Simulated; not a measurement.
# Mn, PBE: a self-consistent calculation at fixed positions

Program: an electronic-structure code (development build), plane waves with its own PAW datasets. The system is an isolated atom, molecule or cluster in a periodic box.

## Input

Lengths are in Å, energies in eV and positions fractional. Keys for the starting density, mixing and convergence are left out.

```yaml
crystal:
  lattice:
    - [9.912591, 0.0, 0.0]
    - [0.0, 10.270032, 0.0]
    - [0.0, 0.0, 10.315251]
  atoms:
    - { symbol: Mn, position: [0.526147, 0.681732, 0.176479] }
kpoints:
  mp_grid: { grid: [1, 1, 1], shift: [0.0, 0.0, 0.0] }
magnetization:
  spin_polarized: false
scf:
  occupations: { method: fermi_dirac }
  lower_state_search: "off"
hamiltonian:
  pseudopotentials: { kind: paw }
  xc: pbe
basis:
  ecutwfc: 420
```

## Result

- Free energy: -3890.7527 eV per cell, -3890.7527 eV per atom (its zero depends on the PAW datasets)
- Energy extrapolated to zero smearing: -3890.3473 eV per cell
- Valence electrons: 15
- k-points at the start of the run: 1
- Spin: not polarised

Electrons near each atom are the smooth valence density's integral over a sphere (radii in Å: Mn 1.40). The spheres may overlap, only waves up to 11 Å⁻¹ are summed, and the values aren't ionic charges.

| Atom | Electrons |
|---|---|
| Mn 1 | 13.68 |

Long-wave Fourier components of the smooth valence density, as its integral over the cell times exp(-iG·r), in electrons:

| h k l | d, Å | Re | Im |
|---|---|---|---|
| 0 0 1 | 10.315 | 6.41 | -12.9 |
| 0 1 0 | 10.270 | -5.98 | 13.1 |
| 1 0 0 | 9.913 | -14.1 | 2.34 |
| 0 1 1 | 7.278 | 8.69 | 10.7 |
| 0 1 -1 | 7.278 | -13.8 | 0.46 |
| 1 0 1 | 7.147 | -4.04 | 13.2 |
| 1 0 -1 | 7.147 | -8.08 | -11.2 |
| 1 1 0 | 7.132 | 3.60 | -13.3 |
| 1 -1 0 | 7.132 | 7.71 | 11.4 |
| 1 1 1 | 5.867 | -9.94 | -8.83 |
| 1 1 -1 | 5.867 | 13.0 | -2.61 |
| 1 -1 1 | 5.867 | 13.2 | -1.74 |
| 1 -1 -1 | 5.867 | -6.56 | 11.6 |
| 0 0 2 | 5.158 | -7.77 | -10.3 |

This state isn't known to be the ground state.
